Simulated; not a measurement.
# Si2Ir2Tb, r2SCAN +U: a self-consistent calculation at fixed positions

Program: an electronic-structure code (development build), plane waves with its own PAW datasets. The cell is a known structure type with other elements put in, at an estimated volume. It was generated, and needn't be a real material.

## Input

Lengths are in Å, energies in eV and positions fractional. Keys for the starting density, mixing and convergence are left out.

```yaml
crystal:
  lattice:
    - [0.0, 4.1438957, 0.0]
    - [4.1438957, 0.0, 0.0]
    - [2.07194785, 2.07194785, -4.85597632]
  atoms:
    - { symbol: Si, position: [0.381, 0.381, 0.238] }
    - { symbol: Si, position: [0.619, 0.619, 0.762] }
    - { symbol: Ir, position: [0.75, 0.25, 0.5] }
    - { symbol: Ir, position: [0.25, 0.75, 0.5] }
    - { symbol: Tb, position: [0.0, 0.0, 0.0] }
kpoints:
  mp_grid: { grid: [5, 5, 4], shift: [0.5, 0.5, 0.0] }
magnetization:
  spin_polarized: true
scf:
  occupations: { method: fermi_dirac }
hamiltonian:
  pseudopotentials: { kind: paw }
  xc: r2scan
  hubbard:
    projectors: all-electron-ortho-atomic
    sites:
      - { species: Ir, l: d, u_eff: 2.68 }
      - { species: Tb, l: f, u_eff: 6.42 }
basis:
  ecutwfc: 500
```

## Result

- Free energy: -35134.0527 eV per cell, -7026.8105 eV per atom (its zero depends on the PAW datasets)
- Energy extrapolated to zero smearing: -35134.0295 eV per cell
- Valence electrons: 61
- k-points at the start of the run: 51 (the crystal's symmetry wasn't imposed)
- Spin: collinear
- Total spin moment of the cell: about 6.1 μB

Electrons near each atom are the smooth valence density's integral over a sphere (radii in Å: Si 1.40, Ir 1.40, Tb 1.40). The spheres may overlap, only waves up to 11 Å⁻¹ are summed, and the values aren't ionic charges. The spin moments are the program's own, from other spheres that don't overlap.

| Atom | Electrons | Spin moment, μB |
|---|---|---|
| Si 1 | 3.99 | -0.01 |
| Si 2 | 3.99 | -0.01 |
| Ir 3 | 16.30 | -0.01 |
| Ir 4 | 16.30 | -0.01 |
| Tb 5 | 16.65 | 6.10 |

Long-wave Fourier components of the smooth valence density, as its integral over the cell times exp(-iG·r), in electrons:

| h k l | d, Å | Re | Im |
|---|---|---|---|
| 0 0 1 | 4.856 | -12.0 | 0.00 |
| 0 1 0 | 3.811 | 10.8 | 0.00 |
| 0 1 1 | 3.811 | 10.8 | 0.00 |
| 1 0 0 | 3.811 | 10.8 | 0.00 |
| 1 0 1 | 3.811 | 10.8 | 0.00 |
| 1 1 1 | 2.930 | -6.42 | 0.00 |
| 1 -1 0 | 2.930 | -6.42 | 0.00 |
| 0 1 2 | 2.551 | 10.6 | 0.00 |
| 0 1 -1 | 2.551 | 10.6 | 0.00 |
| 1 0 2 | 2.551 | 10.6 | 0.00 |
| 1 0 -1 | 2.551 | 10.6 | 0.00 |
| 1 1 0 | 2.509 | 26.1 | 0.00 |
| 1 1 2 | 2.509 | 26.2 | 0.00 |
| 1 -1 1 | 2.509 | 26.2 | 0.00 |

This state isn't known to be the ground state. An open f shell has many self-consistent states, and a run often ends in a higher one.
